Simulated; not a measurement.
# Cl6W2, r2SCAN: a self-consistent calculation at fixed positions

Program: an electronic-structure code (development build), plane waves with its own PAW datasets. The cell is a known structure type with other elements put in, at an estimated volume. It was generated, and needn't be a real material.

## Input

Lengths are in Å, energies in eV and positions fractional. Keys for the starting density, mixing and convergence are left out.

```yaml
crystal:
  lattice:
    - [6.083747, 0.0, 0.0]
    - [3.037441, 5.286533, 0.0]
    - [3.024448, 1.76029, 5.891868]
  atoms:
    - { symbol: Cl, position: [0.0811, 0.9236, 0.7583] }
    - { symbol: Cl, position: [0.9189, 0.0764, 0.2417] }
    - { symbol: Cl, position: [0.2616, 0.4197, 0.2432] }
    - { symbol: Cl, position: [0.7384, 0.5803, 0.7568] }
    - { symbol: W, position: [0.337, 0.8255, 0.9986] }
    - { symbol: W, position: [0.663, 0.1745, 0.0014] }
    - { symbol: Cl, position: [0.5758, 0.7632, 0.2417] }
    - { symbol: Cl, position: [0.4242, 0.2368, 0.7583] }
kpoints:
  mp_grid: { grid: [4, 4, 3], shift: [0.5, 0.5, 0.0] }
magnetization:
  spin_polarized: false
scf:
  occupations: { method: fermi_dirac }
  lower_state_search: "off"
hamiltonian:
  pseudopotentials: { kind: paw }
  xc: r2scan
basis:
  ecutwfc: 500
```

## Result

- Free energy: -27301.3111 eV per cell, -3412.6639 eV per atom (its zero depends on the PAW datasets)
- Energy extrapolated to zero smearing: -27301.2295 eV per cell
- Valence electrons: 70
- k-points at the start of the run: 24
- Spin: not polarised

Electrons near each atom are the smooth valence density's integral over a sphere (radii in Å: Cl 1.28, W 1.40). The spheres may overlap, only waves up to 11 Å⁻¹ are summed, and the values aren't ionic charges.

| Atom | Electrons |
|---|---|
| Cl 1 | 6.28 |
| Cl 2 | 6.28 |
| Cl 3 | 6.30 |
| Cl 4 | 6.30 |
| W 5 | 12.26 |
| W 6 | 12.26 |
| Cl 7 | 6.28 |
| Cl 8 | 6.28 |

Long-wave Fourier components of the smooth valence density, as the integral over the cell of the density times exp(-iG·r), in electrons:

| h k l | d, Å | Re | Im |
|---|---|---|---|
| 0 0 1 | 5.892 | 24.6 | 0.00 |
| 0 1 0 | 5.065 | 10.8 | 0.00 |
| 1 0 0 | 5.058 | -12.1 | 0.00 |
| 1 1 1 | 5.048 | 12.4 | 0.00 |
| 0 1 1 | 4.536 | 9.71 | 0.00 |
| 1 1 0 | 4.532 | 11.1 | 0.00 |
| 1 0 1 | 4.525 | -10.9 | 0.00 |
| 1 0 -1 | 3.391 | -8.25 | 0.00 |
| 0 1 -1 | 3.391 | 7.25 | 0.00 |
| 1 1 2 | 3.382 | 8.31 | 0.00 |
| 1 -1 0 | 3.051 | -4.33 | 0.00 |
| 1 2 1 | 3.049 | 4.14 | 0.00 |
| 2 1 1 | 3.042 | -4.19 | 0.00 |
| 0 0 2 | 2.946 | -5.98 | 0.00 |

This state isn't known to be the ground state.
